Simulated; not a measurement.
# Fe6P3, PBE: a self-consistent calculation at fixed positions

Program: an electronic-structure code (development build), plane waves with its own PAW datasets. The cell is strained, with displaced atoms. It was generated, and needn't be a real material.

## Input

Lengths are in Å, energies in eV and positions fractional. Keys for the starting density, mixing and convergence are left out.

```yaml
crystal:
  lattice:
    - [2.883884, 4.904247, 0.019569]
    - [-2.880959, 4.902558, 0.012252]
    - [0.004312, 0.010828, 3.387344]
  atoms:
    - { symbol: Fe, position: [0.251967, 0.74554, 0.017609] }
    - { symbol: Fe, position: [0.729271, 0.008334, 0.009209] }
    - { symbol: Fe, position: [0.003652, 0.250146, 0.022047] }
    - { symbol: Fe, position: [0.597169, 0.400853, 0.491305] }
    - { symbol: Fe, position: [0.397998, 0.001245, 0.492434] }
    - { symbol: Fe, position: [0.003745, 0.59746, 0.499478] }
    - { symbol: P, position: [0.332218, 0.335979, 0.009517] }
    - { symbol: P, position: [0.667141, 0.674107, 0.978691] }
    - { symbol: P, position: [0.999035, 0.006319, 0.483205] }
kpoints:
  mp_grid: { grid: [4, 4, 5], shift: [0.0, 0.0, 0.5] }
magnetization:
  spin_polarized: false
scf:
  occupations: { method: fermi_dirac }
  lower_state_search: "off"
hamiltonian:
  pseudopotentials: { kind: paw }
  xc: pbe
basis:
  ecutwfc: 420
```

## Result

- Free energy: -29153.3340 eV per cell, -3239.2593 eV per atom (its zero depends on the PAW datasets)
- Energy extrapolated to zero smearing: -29153.1229 eV per cell
- Valence electrons: 111
- k-points at the start of the run: 42
- Spin: not polarised

Electrons near each atom are the smooth valence density's integral over a sphere (radii in Å: Fe 1.40, P 1.39). The spheres may overlap, only waves up to 11 Å⁻¹ are summed, and the values aren't ionic charges.

| Atom | Electrons |
|---|---|
| Fe 1 | 16.77 |
| Fe 2 | 16.84 |
| Fe 3 | 16.83 |
| Fe 4 | 16.16 |
| Fe 5 | 16.23 |
| Fe 6 | 16.15 |
| P 7 | 5.65 |
| P 8 | 5.50 |
| P 9 | 5.92 |

Long-wave Fourier components of the smooth valence density, as its integral over the cell times exp(-iG·r), in electrons:

| h k l | d, Å | Re | Im |
|---|---|---|---|
| 1 0 0 | 4.971 | 3.36 | -1.11 |
| 0 1 0 | 4.968 | 4.88 | -1.00 |
| 1 1 0 | 4.903 | 3.92 | 0.38 |
| 0 0 1 | 3.387 | 2.14 | -5.18 |
| 1 -1 0 | 2.882 | -22.8 | -0.66 |
| 2 1 0 | 2.844 | -21.5 | -1.03 |
| 1 2 0 | 2.843 | -21.7 | -1.45 |
| 1 0 1 | 2.806 | 12.2 | -0.58 |
| 0 1 1 | 2.800 | 13.6 | -1.11 |
| 0 1 -1 | 2.797 | 15.5 | 0.55 |
| 1 1 1 | 2.795 | 12.5 | -1.35 |
| 1 0 -1 | 2.792 | 13.9 | 1.00 |
| 1 1 -1 | 2.779 | 14.3 | 1.71 |
| 2 0 0 | 2.486 | 6.62 | -3.14 |

This state isn't known to be the ground state.
